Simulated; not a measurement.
# Ag4Be2, PBE0: a self-consistent calculation at fixed positions

Program: an electronic-structure code (development build), plane waves with its own PAW datasets. The cell is a known structure type with other elements put in, at an estimated volume. It was generated, and needn't be a real material.

## Input

Lengths are in Å, energies in eV and positions fractional. Keys for the starting density, mixing and convergence are left out.

```yaml
crystal:
  lattice:
    - [4.728595, 0.0, 0.0]
    - [0.0, 4.728595, 0.0]
    - [0.0, 0.0, 4.728595]
  atoms:
    - { symbol: Ag, position: [0.0, 0.0, 0.0] }
    - { symbol: Ag, position: [0.0, 0.5, 0.5] }
    - { symbol: Ag, position: [0.5, 0.5, 0.0] }
    - { symbol: Ag, position: [0.5, 0.0, 0.5] }
    - { symbol: Be, position: [0.25, 0.25, 0.25] }
    - { symbol: Be, position: [0.75, 0.75, 0.75] }
kpoints:
  mp_grid: { grid: [2, 2, 2], shift: [0, 0, 0] }
magnetization:
  spin_polarized: false
scf:
  occupations: { method: cold, width: 0.0144 }
hamiltonian:
  pseudopotentials: { kind: paw }
  xc: pbe0
basis:
  ecutwfc: 420
```

## Result

The hybrid ran on the mesh above. Its free energy and density were then corrected to a 4×4×4 mesh, by adding the change that a PBE run showed between the two meshes.

- Free energy: -30551.2057 eV per cell, -5091.8676 eV per atom (its zero depends on the PAW datasets)
- Valence electrons: 80
- k-points at the start of the run: 4
- Spin: not polarised

Electrons near each atom are the smooth valence density's integral over a sphere (radii in Å: Ag 1.40, Be 1.31). The spheres may overlap, only waves up to 11 Å⁻¹ are summed, and the values aren't ionic charges.

| Atom | Electrons |
|---|---|
| Ag 1 | 18.16 |
| Ag 2 | 18.16 |
| Ag 3 | 18.16 |
| Ag 4 | 18.16 |
| Be 5 | 2.99 |
| Be 6 | 2.99 |

Long-wave Fourier components of the smooth valence density, as its integral over the cell times exp(-iG·r), in electrons:

| h k l | d, Å | Re | Im |
|---|---|---|---|
| 0 1 1 | 3.344 | -1.39 | 0.00 |
| 0 1 -1 | 3.344 | 1.39 | 0.00 |
| 1 0 1 | 3.344 | -1.39 | 0.00 |
| 1 0 -1 | 3.344 | 1.39 | 0.00 |
| 1 1 0 | 3.344 | -1.39 | 0.00 |
| 1 -1 0 | 3.344 | 1.39 | 0.00 |
| 1 1 1 | 2.730 | 46.8 | 0.00 |
| 1 1 -1 | 2.730 | 46.8 | 0.00 |
| 1 -1 1 | 2.730 | 46.8 | 0.00 |
| 1 -1 -1 | 2.730 | 46.8 | 0.00 |
| 0 0 2 | 2.364 | 40.5 | 0.00 |
| 0 2 0 | 2.364 | 40.5 | 0.00 |
| 2 0 0 | 2.364 | 40.5 | 0.00 |
| 0 2 2 | 1.672 | 25.2 | 0.00 |

This state isn't known to be the ground state.
